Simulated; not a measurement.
# ThCl6Cs2, r2SCAN with spin-orbit coupling: a self-consistent calculation at fixed positions

Program: an electronic-structure code (development build), plane waves with its own PAW datasets. The cell is strained, with displaced atoms. It was generated, and needn't be a real material.

## Input

Lengths are in Å, energies in eV and positions fractional. Keys for the starting density, mixing and convergence are left out.

```yaml
crystal:
  lattice:
    - [7.59516, -0.28731, 0.102661]
    - [-4.046397, 6.967004, -0.17186]
    - [0.081412, -0.110368, 6.156513]
  atoms:
    - { symbol: Th, position: [0.007126, 0.010474, 0.020883] }
    - { symbol: Cl, position: [0.145764, 0.805701, 0.251211] }
    - { symbol: Cl, position: [0.171161, 0.351288, 0.243973] }
    - { symbol: Cl, position: [0.672529, 0.814547, 0.27475] }
    - { symbol: Cl, position: [0.801069, 0.14868, 0.735251] }
    - { symbol: Cl, position: [0.353493, 0.195825, 0.756004] }
    - { symbol: Cl, position: [0.79489, 0.621981, 0.733412] }
    - { symbol: Cs, position: [0.328075, 0.655932, 0.756844] }
    - { symbol: Cs, position: [0.662968, 0.33121, 0.244104] }
kpoints:
  mp_grid: { grid: [3, 3, 3], shift: [0.0, 0.0, 0.5] }
magnetization:
  noncollinear: true
  spin_orbit: true
scf:
  occupations: { method: fermi_dirac, width: 0.0278 }
hamiltonian:
  pseudopotentials: { kind: paw_fr }
  xc: r2scan
basis:
  ecutwfc: 500
```

## Result

- Free energy: -31079.9092 eV per cell, -3453.3232 eV per atom (its zero depends on the PAW datasets)
- Energy extrapolated to zero smearing: -31079.9092 eV per cell
- Valence electrons: 72
- k-points at the start of the run: 14
- Spin: spinor wavefunctions, with every site's spin moment under 0.01 μB

Electrons near each atom are the smooth valence density's integral over a sphere (radii in Å: Th 1.40, Cl 1.28, Cs 1.40). The spheres may overlap, only waves up to 11 Å⁻¹ are summed, and the values aren't ionic charges.

| Atom | Electrons |
|---|---|
| Th 1 | 8.33 |
| Cl 2 | 6.21 |
| Cl 3 | 6.25 |
| Cl 4 | 6.24 |
| Cl 5 | 6.19 |
| Cl 6 | 6.22 |
| Cl 7 | 6.18 |
| Cs 8 | 6.67 |
| Cs 9 | 6.67 |

Long-wave Fourier components of the smooth valence density, as its integral over the cell times exp(-iG·r), in electrons:

| h k l | d, Å | Re | Im |
|---|---|---|---|
| 1 -1 0 | 6.838 | 8.30 | -0.20 |
| 0 1 0 | 6.806 | 3.91 | -0.84 |
| 1 0 0 | 6.423 | 5.80 | 1.54 |
| 0 0 1 | 6.152 | 7.28 | -0.95 |
| 1 -1 1 | 4.666 | 6.07 | -1.49 |
| 0 1 -1 | 4.643 | 4.24 | -0.63 |
| 0 1 1 | 4.488 | 8.02 | -2.49 |
| 1 -1 -1 | 4.486 | 6.22 | 0.81 |
| 1 0 1 | 4.454 | 5.33 | -6.24 |
| 1 0 -1 | 4.432 | 7.21 | 1.57 |
| 1 -2 0 | 4.026 | 5.51 | 1.65 |
| 2 -1 0 | 3.789 | 5.19 | 0.64 |
| 1 1 0 | 3.773 | 5.23 | 2.12 |
| 1 -2 1 | 3.438 | 2.24 | -0.06 |

This state isn't known to be the ground state.
